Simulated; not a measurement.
# C6Sc2Al6, PBE: a self-consistent calculation at fixed positions

Program: an electronic-structure code (development build), plane waves with its own PAW datasets. The cell is strained, with displaced atoms. It was generated, and needn't be a real material.

## Input

Lengths are in Å, energies in eV and positions fractional. Keys for the starting density, mixing and convergence are left out.

```yaml
crystal:
  lattice:
    - [3.385398, -0.005569, 0.00055]
    - [-1.697522, 2.9471, -0.006486]
    - [0.00275, -0.035861, 17.101382]
  atoms:
    - { symbol: C, position: [0.338252, 0.65619, 0.237097] }
    - { symbol: C, position: [0.733969, 0.444654, 0.751314] }
    - { symbol: C, position: [0.294364, 0.625051, 0.582407] }
    - { symbol: C, position: [0.627072, 0.293906, 0.084519] }
    - { symbol: C, position: [0.38841, 0.727879, 0.907095] }
    - { symbol: C, position: [0.743581, 0.353386, 0.42108] }
    - { symbol: Sc, position: [0.940984, 0.932276, 0.000123] }
    - { symbol: Sc, position: [0.036679, 0.051713, 0.494719] }
    - { symbol: Al, position: [0.356375, 0.677632, 0.136433] }
    - { symbol: Al, position: [0.655949, 0.423898, 0.642754] }
    - { symbol: Al, position: [0.393231, 0.724009, 0.37578] }
    - { symbol: Al, position: [0.672152, 0.347014, 0.875593] }
    - { symbol: Al, position: [0.410242, 0.661974, 0.757879] }
    - { symbol: Al, position: [0.627786, 0.364623, 0.239594] }
kpoints:
  mp_grid: { grid: [6, 6, 1], shift: [0.5, 0.5, 0.0] }
magnetization:
  spin_polarized: false
scf:
  occupations: { method: fermi_dirac }
  lower_state_search: "off"
hamiltonian:
  pseudopotentials: { kind: paw }
  xc: pbe
basis:
  ecutwfc: 420
```

## Result

- Free energy: -9001.4695 eV per cell, -642.9621 eV per atom (its zero depends on the PAW datasets)
- Energy extrapolated to zero smearing: -9001.4532 eV per cell
- Valence electrons: 64
- k-points at the start of the run: 18
- Spin: not polarised

Electrons near each atom are the smooth valence density's integral over a sphere (radii in Å: C 1.06, Sc 1.40, Al 1.40). The spheres may overlap, only waves up to 11 Å⁻¹ are summed, and the values aren't ionic charges.

| Atom | Electrons |
|---|---|
| C 1 | 4.23 |
| C 2 | 4.24 |
| C 3 | 3.71 |
| C 4 | 3.78 |
| C 5 | 3.90 |
| C 6 | 3.87 |
| Sc 7 | 9.72 |
| Sc 8 | 9.85 |
| Al 9 | 3.22 |
| Al 10 | 2.79 |
| Al 11 | 2.51 |
| Al 12 | 2.89 |
| Al 13 | 3.29 |
| Al 14 | 3.05 |

Long-wave Fourier components of the smooth valence density, as its integral over the cell times exp(-iG·r), in electrons:

| h k l | d, Å | Re | Im |
|---|---|---|---|
| 0 0 1 | 17.101 | 0.56 | 0.00 |
| 0 0 2 | 8.551 | 14.3 | 0.12 |
| 0 0 3 | 5.700 | -2.59 | -1.28 |
| 0 0 4 | 4.275 | 13.2 | 2.76 |
| 0 0 5 | 3.420 | 1.06 | -1.92 |
| 0 1 0 | 2.944 | 2.02 | 2.03 |
| 1 -1 0 | 2.939 | 4.67 | 0.61 |
| 1 0 0 | 2.931 | 4.06 | 1.73 |
| 0 1 -1 | 2.904 | 2.68 | 6.22 |
| 0 1 1 | 2.900 | 0.39 | 3.37 |
| 1 -1 1 | 2.898 | 1.47 | -0.66 |
| 1 -1 -1 | 2.896 | -0.88 | -2.04 |
| 1 0 -1 | 2.889 | -1.64 | 3.15 |
| 1 0 1 | 2.888 | -3.83 | 4.00 |

This state isn't known to be the ground state.
